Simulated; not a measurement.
# O2H4Na8C2, r2SCAN: a self-consistent calculation at fixed positions

Program: an electronic-structure code (development build), plane waves with its own PAW datasets. The cell is a known structure type with other elements put in, at an estimated volume. It was generated, and needn't be a real material.

## Input

Lengths are in Å, energies in eV and positions fractional. Keys for the starting density, mixing and convergence are left out.

```yaml
crystal:
  lattice:
    - [7.028158, 0.0, 0.0]
    - [0.0, 7.028158, 0.0]
    - [0.0, 0.0, 5.904258]
  atoms:
    - { symbol: O, position: [0.0, 0.5, 0.59623] }
    - { symbol: O, position: [0.5, 0.0, 0.40377] }
    - { symbol: H, position: [0.14476, 0.64476, 0.17853] }
    - { symbol: H, position: [0.64476, 0.85524, 0.82147] }
    - { symbol: H, position: [0.85524, 0.35524, 0.17853] }
    - { symbol: H, position: [0.35524, 0.14476, 0.82147] }
    - { symbol: Na, position: [0.2542, 0.7542, 0.2853] }
    - { symbol: Na, position: [0.7542, 0.7458, 0.7147] }
    - { symbol: Na, position: [0.7458, 0.2458, 0.2853] }
    - { symbol: Na, position: [0.2458, 0.2542, 0.7147] }
    - { symbol: Na, position: [0.1429, 0.6429, 0.9658] }
    - { symbol: Na, position: [0.6429, 0.8571, 0.0342] }
    - { symbol: Na, position: [0.8571, 0.3571, 0.9658] }
    - { symbol: Na, position: [0.3571, 0.1429, 0.0342] }
    - { symbol: C, position: [0.0, 0.5, 0.32827] }
    - { symbol: C, position: [0.5, 0.0, 0.67173] }
kpoints:
  mp_grid: { grid: [3, 3, 3], shift: [0.5, 0.5, 0.0] }
magnetization:
  spin_polarized: false
scf:
  occupations: { method: fermi_dirac }
  lower_state_search: "off"
hamiltonian:
  pseudopotentials: { kind: paw }
  xc: r2scan
basis:
  ecutwfc: 500
```

## Result

- Free energy: -13579.3481 eV per cell, -848.7093 eV per atom (its zero depends on the PAW datasets)
- Energy extrapolated to zero smearing: -13579.2752 eV per cell
- Valence electrons: 96
- k-points at the start of the run: 6
- Spin: not polarised

Electrons near each atom are the smooth valence density's integral over a sphere (radii in Å: O 0.95, H 0.66, Na 1.40, C 1.06). The spheres may overlap, only waves up to 11 Å⁻¹ are summed, and the values aren't ionic charges.

| Atom | Electrons |
|---|---|
| O 1 | 5.60 |
| O 2 | 5.60 |
| H 3 | 0.83 |
| H 4 | 0.83 |
| H 5 | 0.83 |
| H 6 | 0.83 |
| Na 7 | 8.84 |
| Na 8 | 8.84 |
| Na 9 | 8.84 |
| Na 10 | 8.84 |
| Na 11 | 8.87 |
| Na 12 | 8.87 |
| Na 13 | 8.87 |
| Na 14 | 8.87 |
| C 15 | 3.47 |
| C 16 | 3.47 |

Long-wave Fourier components of the smooth valence density, as its integral over the cell times exp(-iG·r), in electrons:

| h k l | d, Å | Re | Im |
|---|---|---|---|
| 0 0 1 | 5.904 | 13.6 | 0.00 |
| 1 1 0 | 4.970 | -31.1 | 0.00 |
| 1 -1 0 | 4.970 | -31.1 | 0.00 |
| 0 1 1 | 4.521 | 0.00 | -3.17 |
| 0 1 -1 | 4.521 | 0.00 | 3.17 |
| 1 0 1 | 4.521 | 0.00 | 3.17 |
| 1 0 -1 | 4.521 | 0.00 | -3.17 |
| 1 1 1 | 3.802 | -0.36 | -26.1 |
| 1 1 -1 | 3.802 | -0.36 | 26.1 |
| 1 -1 1 | 3.802 | -0.36 | 26.1 |
| 1 -1 -1 | 3.802 | -0.36 | -26.1 |
| 0 2 0 | 3.514 | -20.0 | 0.00 |
| 2 0 0 | 3.514 | -20.0 | 0.00 |
| 1 2 0 | 3.143 | -21.3 | 0.00 |

This state isn't known to be the ground state.
